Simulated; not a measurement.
# Cu2Se2Co2O2, a composed functional: a self-consistent calculation at fixed positions

Program: an electronic-structure code (development build), plane waves with its own PAW datasets. The cell is a known structure type with other elements put in, then strained and with its atoms displaced. It was generated, and needn't be a real material.

## Input

Lengths are in Å, energies in eV and positions fractional. Keys for the starting density, mixing and convergence are left out.

```yaml
crystal:
  lattice:
    - [3.818163, -0.013895, -6.0e-05]
    - [-0.013895, 3.867945, -0.026755]
    - [-0.000135, -0.060518, 8.700846]
  atoms:
    - { symbol: Cu, position: [0.728873, 0.208526, 0.496222] }
    - { symbol: Cu, position: [0.264995, 0.754858, 0.476789] }
    - { symbol: Se, position: [0.213176, 0.250733, 0.324894] }
    - { symbol: Se, position: [0.730404, 0.743653, 0.64322] }
    - { symbol: Co, position: [0.225293, 0.748242, 0.000461] }
    - { symbol: Co, position: [0.740807, 0.24093, 0.024533] }
    - { symbol: O, position: [0.270375, 0.247872, 0.910184] }
    - { symbol: O, position: [0.762284, 0.716391, 0.077259] }
kpoints:
  mp_grid: { grid: [5, 5, 2], shift: [0.0, 0.0, 0.0] }
magnetization:
  spin_polarized: false
scf:
  occupations: { method: fermi_dirac, width: 0.0226 }
  lower_state_search: "off"
hamiltonian:
  pseudopotentials: { kind: paw }
  xc: { exchange: { rpw86: 0.36, rpbe: 0.64 }, correlation: lda }
basis:
  ecutwfc: 420
```

## Result

- Free energy: -35876.5970 eV per cell, -4484.5746 eV per atom (its zero depends on the PAW datasets)
- Energy extrapolated to zero smearing: -35876.5864 eV per cell
- Valence electrons: 116
- k-points at the start of the run: 26
- Spin: not polarised

Electrons near each atom are the smooth valence density's integral over a sphere (radii in Å: Cu 1.40, Se 1.40, Co 1.39, O 0.95). The spheres may overlap, only waves up to 11 Å⁻¹ are summed, and the values aren't ionic charges.

| Atom | Electrons |
|---|---|
| Cu 1 | 18.89 |
| Cu 2 | 18.90 |
| Se 3 | 15.15 |
| Se 4 | 15.21 |
| Co 5 | 16.59 |
| Co 6 | 16.65 |
| O 7 | 5.53 |
| O 8 | 5.66 |

Long-wave Fourier components of the smooth valence density, as its integral over the cell times exp(-iG·r), in electrons:

| h k l | d, Å | Re | Im |
|---|---|---|---|
| 0 0 1 | 8.700 | -10.3 | -6.85 |
| 0 0 2 | 4.350 | 54.8 | -0.66 |
| 0 1 0 | 3.868 | 3.72 | 0.42 |
| 1 0 0 | 3.818 | -1.20 | 0.34 |
| 0 1 -1 | 3.553 | 10.9 | -2.00 |
| 0 1 1 | 3.516 | -19.6 | -2.19 |
| 1 0 -1 | 3.496 | 18.9 | 1.71 |
| 1 0 1 | 3.496 | -10.3 | -5.66 |
| 0 1 -2 | 2.910 | -15.1 | 3.65 |
| 0 0 3 | 2.900 | 16.0 | -6.44 |
| 0 1 2 | 2.871 | 23.5 | 6.11 |
| 1 0 -2 | 2.870 | -36.2 | 2.15 |
| 1 0 2 | 2.869 | 29.9 | 6.59 |
| 1 -1 0 | 2.727 | -23.2 | 2.37 |

This state isn't known to be the ground state.
